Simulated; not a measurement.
# Cr4O4Br4, PBE +U: a self-consistent calculation at fixed positions

Program: an electronic-structure code (development build), plane waves with its own PAW datasets. The cell is a known structure type with other elements put in, at an estimated volume. It was generated, and needn't be a real material.

## Input

Lengths are in Å, energies in eV and positions fractional. Keys for the starting density, mixing and convergence are left out.

```yaml
crystal:
  lattice:
    - [3.71105339, 0.0, 8.35795483]
    - [0.0, 3.41706939, 0.0]
    - [3.71105339, 0.0, -8.35795483]
  atoms:
    - { symbol: Cr, position: [0.1804, 0.75, 0.0696] }
    - { symbol: Cr, position: [0.6804, 0.75, 0.5696] }
    - { symbol: Cr, position: [0.3196, 0.25, 0.4304] }
    - { symbol: Cr, position: [0.8196, 0.25, 0.9304] }
    - { symbol: O, position: [0.0975, 0.25, 0.1525] }
    - { symbol: O, position: [0.5975, 0.25, 0.6525] }
    - { symbol: O, position: [0.4025, 0.75, 0.3475] }
    - { symbol: O, position: [0.9025, 0.75, 0.8475] }
    - { symbol: Br, position: [0.289, 0.25, 0.961] }
    - { symbol: Br, position: [0.789, 0.25, 0.461] }
    - { symbol: Br, position: [0.211, 0.75, 0.539] }
    - { symbol: Br, position: [0.711, 0.75, 0.039] }
kpoints:
  mp_grid: { grid: [3, 5, 3], shift: [0.0, 0.5, 0.0] }
magnetization:
  spin_polarized: true
scf:
  occupations: { method: fermi_dirac }
hamiltonian:
  pseudopotentials: { kind: paw }
  xc: pbe
  hubbard:
    projectors: all-electron-atomic
    sites: [{ species: Cr, l: d, u: 4.6, j: 0.81 }]
basis:
  ecutwfc: 420
```

## Result

- Free energy: -26909.5131 eV per cell, -2242.4594 eV per atom (its zero depends on the PAW datasets)
- Energy extrapolated to zero smearing: -26909.5109 eV per cell
- Valence electrons: 108
- k-points at the start of the run: 23 (the crystal's symmetry wasn't imposed)
- Spin: collinear
- Total spin moment of the cell: about 12.0 μB

Electrons near each atom are the smooth valence density's integral over a sphere (radii in Å: Cr 1.40, O 0.95, Br 1.40). The spheres may overlap, only waves up to 11 Å⁻¹ are summed, and the values aren't ionic charges. The spin moments are the program's own, from other spheres that don't overlap.

| Atom | Electrons | Spin moment, μB |
|---|---|---|
| Cr 1 | 13.65 | 2.43 |
| Cr 2 | 13.65 | 2.43 |
| Cr 3 | 13.65 | 2.43 |
| Cr 4 | 13.65 | 2.43 |
| O 5 | 5.74 | -0.06 |
| O 6 | 5.74 | -0.06 |
| O 7 | 5.74 | -0.06 |
| O 8 | 5.74 | -0.06 |
| Br 9 | 6.13 | -0.06 |
| Br 10 | 6.13 | -0.06 |
| Br 11 | 6.13 | -0.06 |
| Br 12 | 6.13 | -0.06 |

Long-wave Fourier components of the smooth valence density, as its integral over the cell times exp(-iG·r), in electrons:

| h k l | d, Å | Re | Im |
|---|---|---|---|
| 1 0 -1 | 8.358 | 50.1 | 0.00 |
| 2 0 -2 | 4.179 | 13.7 | 0.00 |
| 0 0 2 | 3.392 | 31.2 | 0.00 |
| 2 0 0 | 3.392 | -31.2 | 0.00 |
| 1 1 -1 | 3.163 | 19.6 | 0.00 |
| 1 -1 -1 | 3.163 | -19.6 | 0.00 |
| 3 0 -3 | 2.786 | 0.98 | 0.00 |
| 1 0 -3 | 2.775 | 16.0 | 0.00 |
| 3 0 -1 | 2.775 | -16.0 | 0.00 |
| 2 1 -2 | 2.645 | 51.3 | 0.00 |
| 2 -1 -2 | 2.645 | -51.3 | 0.00 |
| 1 1 1 | 2.514 | 9.47 | 0.00 |
| 1 -1 1 | 2.514 | -9.47 | 0.00 |
| 0 1 2 | 2.407 | 13.1 | 0.00 |

This state isn't known to be the ground state.
